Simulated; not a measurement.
# Cl8Ag2Au2, r2SCAN: a self-consistent calculation at fixed positions

Program: an electronic-structure code (development build), plane waves with its own PAW datasets. The cell is strained, with displaced atoms. It was generated, and needn't be a real material.

## Input

Lengths are in Å, energies in eV and positions fractional. Keys for the starting density, mixing and convergence are left out.

```yaml
crystal:
  lattice:
    - [-0.080239, 4.207437, -0.079353]
    - [3.293164, -2.270403, 5.660484]
    - [10.521988, 2.011685, -5.561047]
  atoms:
    - { symbol: Cl, position: [0.281704, 0.12702, 0.140137] }
    - { symbol: Cl, position: [0.796317, 0.358922, 0.355419] }
    - { symbol: Cl, position: [0.710953, 0.884333, 0.851278] }
    - { symbol: Cl, position: [0.195328, 0.639428, 0.649507] }
    - { symbol: Cl, position: [0.22386, 0.318749, 0.908477] }
    - { symbol: Cl, position: [0.287097, 0.172651, 0.598812] }
    - { symbol: Cl, position: [0.769192, 0.672234, 0.085778] }
    - { symbol: Cl, position: [0.695128, 0.838182, 0.413767] }
    - { symbol: Ag, position: [0.736921, 0.249439, 0.750215] }
    - { symbol: Ag, position: [0.285893, 0.756705, 0.248668] }
    - { symbol: Au, position: [0.986198, 0.006367, 0.99951] }
    - { symbol: Au, position: [0.482376, 0.485417, 0.495577] }
kpoints:
  mp_grid: { grid: [5, 3, 2], shift: [0.0, 0.0, 0.0] }
magnetization:
  spin_polarized: false
scf:
  occupations: { method: fermi_dirac }
  lower_state_search: "off"
hamiltonian:
  pseudopotentials: { kind: paw }
  xc: r2scan
basis:
  ecutwfc: 500
```

## Result

- Free energy: -50208.9185 eV per cell, -4184.0765 eV per atom (its zero depends on the PAW datasets)
- Energy extrapolated to zero smearing: -50208.9102 eV per cell
- Valence electrons: 132
- k-points at the start of the run: 16
- Spin: not polarised

Electrons near each atom are the smooth valence density's integral over a sphere (radii in Å: Cl 1.28, Ag 1.40, Au 1.40). The spheres may overlap, only waves up to 11 Å⁻¹ are summed, and the values aren't ionic charges.

| Atom | Electrons |
|---|---|
| Cl 1 | 6.25 |
| Cl 2 | 6.17 |
| Cl 3 | 6.23 |
| Cl 4 | 6.11 |
| Cl 5 | 6.24 |
| Cl 6 | 6.18 |
| Cl 7 | 6.18 |
| Cl 8 | 6.13 |
| Ag 9 | 17.80 |
| Ag 10 | 17.75 |
| Au 11 | 18.05 |
| Au 12 | 17.76 |

Long-wave Fourier components of the smooth valence density, as its integral over the cell times exp(-iG·r), in electrons:

| h k l | d, Å | Re | Im |
|---|---|---|---|
| 0 0 1 | 11.906 | 0.54 | 0.55 |
| 0 1 0 | 6.482 | 2.51 | -2.88 |
| 0 0 2 | 5.953 | 2.98 | 0.53 |
| 0 1 1 | 5.797 | 64.0 | 0.81 |
| 0 1 -1 | 5.594 | 1.80 | 0.46 |
| 0 1 2 | 4.480 | 0.59 | -1.94 |
| 0 1 -2 | 4.295 | -1.81 | -1.31 |
| 1 -1 0 | 4.019 | 8.93 | 4.22 |
| 1 -1 1 | 3.984 | 4.84 | 0.64 |
| 0 0 3 | 3.969 | 0.47 | -2.38 |
| 1 0 1 | 3.887 | 8.41 | 5.12 |
| 1 0 0 | 3.887 | -4.90 | -0.09 |
| 1 -1 -1 | 3.653 | 12.5 | 1.26 |
| 1 -1 2 | 3.576 | 46.6 | 0.39 |

This state isn't known to be the ground state.
